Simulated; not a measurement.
# Cu4CdHo, PBE: a self-consistent calculation at fixed positions

Program: an electronic-structure code (development build), plane waves with its own PAW datasets. The cell matches entry 7222713 of the Crystallography Open Database, at 1.039 times its volume per atom.

## Input

Lengths are in Å, energies in eV and positions fractional. Keys for the starting density, mixing and convergence are left out.

```yaml
crystal:
  lattice:
    - [0.0, 3.662081, 3.662081]
    - [3.662081, 0.0, 3.662081]
    - [3.662081, 3.662081, 0.0]
  atoms:
    - { symbol: Cu, position: [0.37423, 0.37423, 0.37423] }
    - { symbol: Cu, position: [0.87731, 0.37423, 0.37423] }
    - { symbol: Cu, position: [0.37423, 0.37423, 0.87731] }
    - { symbol: Cu, position: [0.37423, 0.87731, 0.37423] }
    - { symbol: Cd, position: [0.0, 0.0, 0.0] }
    - { symbol: Ho, position: [0.75, 0.75, 0.75] }
kpoints:
  mp_grid: { grid: [4, 4, 4], shift: [0.0, 0.0, 0.0] }
magnetization:
  spin_polarized: false
scf:
  occupations: { method: fermi_dirac }
  lower_state_search: "off"
hamiltonian:
  pseudopotentials: { kind: paw }
  xc: pbe
basis:
  ecutwfc: 420
```

## Result

- Free energy: -46073.2860 eV per cell, -7678.8810 eV per atom (its zero depends on the PAW datasets)
- Energy extrapolated to zero smearing: -46072.8986 eV per cell
- Valence electrons: 117
- k-points at the start of the run: 8
- Spin: not polarised

Electrons near each atom are the smooth valence density's integral over a sphere (radii in Å: Cu 1.40, Cd 1.40, Ho 1.40). The spheres may overlap, only waves up to 11 Å⁻¹ are summed, and the values aren't ionic charges.

| Atom | Electrons |
|---|---|
| Cu 1 | 18.57 |
| Cu 2 | 18.57 |
| Cu 3 | 18.57 |
| Cu 4 | 18.57 |
| Cd 5 | 18.80 |
| Ho 6 | 19.01 |

Long-wave Fourier components of the smooth valence density, as its integral over the cell times exp(-iG·r), in electrons:

| h k l | d, Å | Re | Im |
|---|---|---|---|
| 0 0 1 | 4.229 | -6.83 | -7.24 |
| 0 1 0 | 4.229 | -6.83 | -7.24 |
| 1 0 0 | 4.229 | -6.83 | -7.24 |
| 1 1 1 | 4.229 | -6.83 | 7.24 |
| 0 1 1 | 3.662 | -0.76 | 0.00 |
| 1 0 1 | 3.662 | -0.76 | 0.00 |
| 1 1 0 | 3.662 | -0.76 | 0.00 |
| 1 1 2 | 2.590 | 24.2 | 0.00 |
| 1 2 1 | 2.590 | 24.2 | 0.00 |
| 1 -1 0 | 2.590 | 24.2 | 0.00 |
| 2 1 1 | 2.590 | 24.2 | 0.00 |
| 0 1 -1 | 2.590 | 24.2 | 0.00 |
| 1 0 -1 | 2.590 | 24.2 | 0.00 |
| 1 -1 1 | 2.208 | 27.7 | 27.7 |

This state isn't known to be the ground state.
